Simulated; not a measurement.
# H2Ca, PBEsol: a self-consistent calculation at fixed positions

Program: an electronic-structure code (development build), plane waves with its own PAW datasets. The cell is a known structure type with other elements put in, at an estimated volume. It was generated, and needn't be a real material.

## Input

Lengths are in Å, energies in eV and positions fractional. Keys for the starting density, mixing and convergence are left out.

```yaml
crystal:
  lattice:
    - [0.0, 2.714267, 2.714267]
    - [2.714267, 0.0, 2.714267]
    - [2.714267, 2.714267, 0.0]
  atoms:
    - { symbol: H, position: [0.25, 0.25, 0.25] }
    - { symbol: H, position: [0.75, 0.75, 0.75] }
    - { symbol: Ca, position: [0.0, 0.0, 0.0] }
kpoints:
  mp_grid: { grid: [6, 6, 6], shift: [0.0, 0.0, 0.0] }
magnetization:
  spin_polarized: false
scf:
  occupations: { method: fermi_dirac }
  lower_state_search: "off"
hamiltonian:
  pseudopotentials: { kind: paw }
  xc: pbesol
basis:
  ecutwfc: 420
```

## Result

- Free energy: -1826.6901 eV per cell, -608.8967 eV per atom (its zero depends on the PAW datasets)
- Energy extrapolated to zero smearing: -1826.6889 eV per cell
- Valence electrons: 12
- k-points at the start of the run: 16
- Spin: not polarised

Electrons near each atom are the smooth valence density's integral over a sphere (radii in Å: H 0.66, Ca 1.40). The spheres may overlap, only waves up to 11 Å⁻¹ are summed, and the values aren't ionic charges.

| Atom | Electrons |
|---|---|
| H 1 | 0.64 |
| H 2 | 0.64 |
| Ca 3 | 8.45 |

Long-wave Fourier components of the smooth valence density, as the integral over the cell of the density times exp(-iG·r), in electrons:

| h k l | d, Å | Re | Im |
|---|---|---|---|
| 0 0 1 | 3.134 | 5.85 | 0.00 |
| 0 1 0 | 3.134 | 5.85 | 0.00 |
| 1 0 0 | 3.134 | 5.85 | 0.00 |
| 1 1 1 | 3.134 | 5.85 | 0.00 |
| 0 1 1 | 2.714 | 3.66 | 0.00 |
| 1 0 1 | 2.714 | 3.66 | 0.00 |
| 1 1 0 | 2.714 | 3.66 | 0.00 |
| 0 1 -1 | 1.919 | 4.26 | 0.00 |
| 1 0 -1 | 1.919 | 4.26 | 0.00 |
| 1 1 2 | 1.919 | 4.26 | 0.00 |
| 1 2 1 | 1.919 | 4.26 | 0.00 |
| 1 -1 0 | 1.919 | 4.26 | 0.00 |
| 2 1 1 | 1.919 | 4.26 | 0.00 |
| 0 1 2 | 1.637 | 2.47 | 0.00 |

This state isn't known to be the ground state.
